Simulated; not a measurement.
# Yb2Te2, a composed functional: a self-consistent calculation at fixed positions

Program: an electronic-structure code (development build), plane waves with its own PAW datasets. The cell is strained, with displaced atoms. It was generated, and needn't be a real material.

## Input

Lengths are in Å, energies in eV and positions fractional. Keys for the starting density, mixing and convergence are left out.

```yaml
crystal:
  lattice:
    - [-3.191117, 0.010089, 3.220615]
    - [3.121073, -0.069066, 3.150571]
    - [-0.079155, 6.316901, -0.058976]
  atoms:
    - { symbol: Yb, position: [0.947639, 0.932986, 0.001328] }
    - { symbol: Yb, position: [0.541332, 0.58948, 0.502269] }
    - { symbol: Te, position: [0.019146, 0.988514, 0.5456] }
    - { symbol: Te, position: [0.52839, 0.473909, 0.033359] }
kpoints:
  mp_grid: { grid: [2, 3, 2], shift: [0, 0, 0] }
magnetization:
  spin_polarized: false
scf:
  occupations: { method: fermi_dirac }
hamiltonian:
  pseudopotentials: { kind: paw }
  xc: { exchange: pbe, correlation: pbe, exx: { coeff: 0.12 } }
basis:
  ecutwfc: 420
```

## Result

The hybrid ran on the mesh above. Its free energy and density were then corrected to a 4×4×3 mesh, by adding the change that a PBE run showed between the two meshes.

- Free energy: -41555.7526 eV per cell, -10388.9381 eV per atom (its zero depends on the PAW datasets)
- Valence electrons: 80
- k-points at the start of the run: 8
- Spin: not polarised

Electrons near each atom are the smooth valence density's integral over a sphere (radii in Å: Yb 1.40, Te 1.40). The spheres may overlap, only waves up to 11 Å⁻¹ are summed, and the values aren't ionic charges.

| Atom | Electrons |
|---|---|
| Yb 1 | 22.14 |
| Yb 2 | 22.13 |
| Te 3 | 14.31 |
| Te 4 | 14.30 |

Long-wave Fourier components of the smooth valence density, as the integral over the cell of the density times exp(-iG·r), in electrons:

| h k l | d, Å | Re | Im |
|---|---|---|---|
| 0 0 1 | 6.315 | 0.27 | 1.18 |
| 1 0 0 | 4.534 | -0.27 | 12.3 |
| 0 1 0 | 4.433 | 1.43 | 17.5 |
| 1 0 1 | 3.691 | 14.6 | 9.48 |
| 0 1 -1 | 3.682 | 11.6 | -9.93 |
| 1 0 -1 | 3.675 | 13.0 | -0.57 |
| 0 1 1 | 3.576 | 10.3 | 0.21 |
| 1 1 0 | 3.185 | 43.9 | -1.49 |
| 0 0 2 | 3.157 | 51.3 | -10.1 |
| 1 -1 0 | 3.155 | 52.1 | -1.70 |
| 1 1 -1 | 2.865 | 0.65 | 22.3 |
| 1 -1 1 | 2.851 | 0.27 | -6.74 |
| 1 1 1 | 2.822 | 1.32 | 23.5 |
| 1 -1 -1 | 2.794 | 0.70 | -8.26 |

This state isn't known to be the ground state.
